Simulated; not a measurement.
# N6Ag6O6C6, r2SCAN: a self-consistent calculation at fixed positions

Program: an electronic-structure code (development build), plane waves with its own PAW datasets. The cell is a slab in vacuum. It was generated, and needn't be a real material.

## Input

Lengths are in Å, energies in eV and positions fractional. Keys for the starting density, mixing and convergence are left out.

```yaml
crystal:
  lattice:
    - [6.380011, 0.0, 0.0]
    - [-1.661288, 6.80591, 0.0]
    - [0.0, 0.0, 24.07567712]
  atoms:
    - { symbol: "N", position: [0.907271, 0.157186, 0.39400301] }
    - { symbol: "N", position: [0.141555, 0.988896, 0.50024291] }
    - { symbol: "N", position: [0.367603, 0.804742, 0.60206606] }
    - { symbol: "N", position: [0.259989, 0.718674, 0.35370678] }
    - { symbol: "N", position: [0.47853, 0.564595, 0.46209882] }
    - { symbol: "N", position: [0.705655, 0.3936, 0.56954753] }
    - { symbol: Ag, position: [0.227829, 0.860465, 0.42759494] }
    - { symbol: Ag, position: [0.434983, 0.67799, 0.53741077] }
    - { symbol: Ag, position: [0.649224, 0.50345, 0.64112058] }
    - { symbol: Ag, position: [0.077354, 0.430136, 0.36977937] }
    - { symbol: Ag, position: [0.29571, 0.26776, 0.48012157] }
    - { symbol: Ag, position: [0.545334, 0.099292, 0.58660935] }
    - { symbol: O, position: [0.401898, 0.222711, 0.35305341] }
    - { symbol: O, position: [0.648091, 0.036416, 0.46601215] }
    - { symbol: O, position: [0.853945, 0.885391, 0.56879853] }
    - { symbol: O, position: [0.732701, 0.655413, 0.39239713] }
    - { symbol: O, position: [0.978163, 0.509317, 0.50498787] }
    - { symbol: O, position: [0.199932, 0.318255, 0.6045556] }
    - { symbol: C, position: [0.787151, 0.09724, 0.42680462] }
    - { symbol: C, position: [0.002845, 0.948941, 0.53678953] }
    - { symbol: C, position: [0.234049, 0.757386, 0.64222152] }
    - { symbol: C, position: [0.600549, 0.606516, 0.42899884] }
    - { symbol: C, position: [0.863091, 0.433035, 0.53815595] }
    - { symbol: C, position: [0.094273, 0.270249, 0.64694659] }
kpoints:
  mp_grid: { grid: [3, 3, 1], shift: [0.5, 0.0, 0.0] }
magnetization:
  spin_polarized: false
scf:
  occupations: { method: methfessel_paxton, width: 0.0336 }
  lower_state_search: "off"
hamiltonian:
  pseudopotentials: { kind: paw }
  xc: r2scan
efield:
  axis: 3
  dipole_correction: true
basis:
  ecutwfc: 500
```

## Result

- Free energy: -52826.3894 eV per cell, -2201.0996 eV per atom (its zero depends on the PAW datasets)
- Energy extrapolated to zero smearing: -52826.3888 eV per cell
- Valence electrons: 204
- k-points at the start of the run: 5
- Spin: not polarised

Electrons near each atom are the smooth valence density's integral over a sphere (radii in Å: N 1.02, Ag 1.40, O 0.95, C 1.06). The spheres may overlap, only waves up to 11 Å⁻¹ are summed, and the values aren't ionic charges.

| Atom | Electrons |
|---|---|
| N 1 | 5.56 |
| N 2 | 5.38 |
| N 3 | 5.30 |
| N 4 | 4.35 |
| N 5 | 5.70 |
| N 6 | 5.42 |
| Ag 7 | 18.01 |
| Ag 8 | 18.37 |
| Ag 9 | 18.01 |
| Ag 10 | 17.96 |
| Ag 11 | 18.09 |
| Ag 12 | 18.03 |
| O 13 | 5.18 |
| O 14 | 5.85 |
| O 15 | 5.94 |
| O 16 | 5.94 |
| O 17 | 6.09 |
| O 18 | 5.85 |
| C 19 | 5.48 |
| C 20 | 5.31 |
| C 21 | 4.02 |
| C 22 | 5.86 |
| C 23 | 5.77 |
| C 24 | 4.21 |

Long-wave Fourier components of the smooth valence density, as the integral over the cell of the density times exp(-iG·r), in electrons:

| h k l | d, Å | Re | Im |
|---|---|---|---|
| 0 0 1 | 24.076 | -170 | 2.25 |
| 0 0 2 | 12.038 | 88.6 | -3.41 |
| 0 0 3 | 8.025 | -6.72 | 3.46 |
| 0 1 0 | 6.806 | -17.5 | -4.38 |
| 0 1 1 | 6.549 | 8.52 | 0.38 |
| 0 1 -1 | 6.549 | 9.22 | 3.64 |
| 1 0 0 | 6.198 | -23.1 | -25.4 |
| 0 0 4 | 6.019 | -36.5 | -3.17 |
| 1 0 1 | 6.002 | 1.73 | 0.48 |
| 1 0 -1 | 6.002 | 40.6 | 45.0 |
| 0 1 2 | 5.925 | 8.86 | 4.48 |
| 0 1 -2 | 5.925 | 10.0 | 1.67 |
| 1 0 2 | 5.511 | 11.3 | 16.4 |
| 1 0 -2 | 5.511 | -43.5 | -50.1 |

This state isn't known to be the ground state.
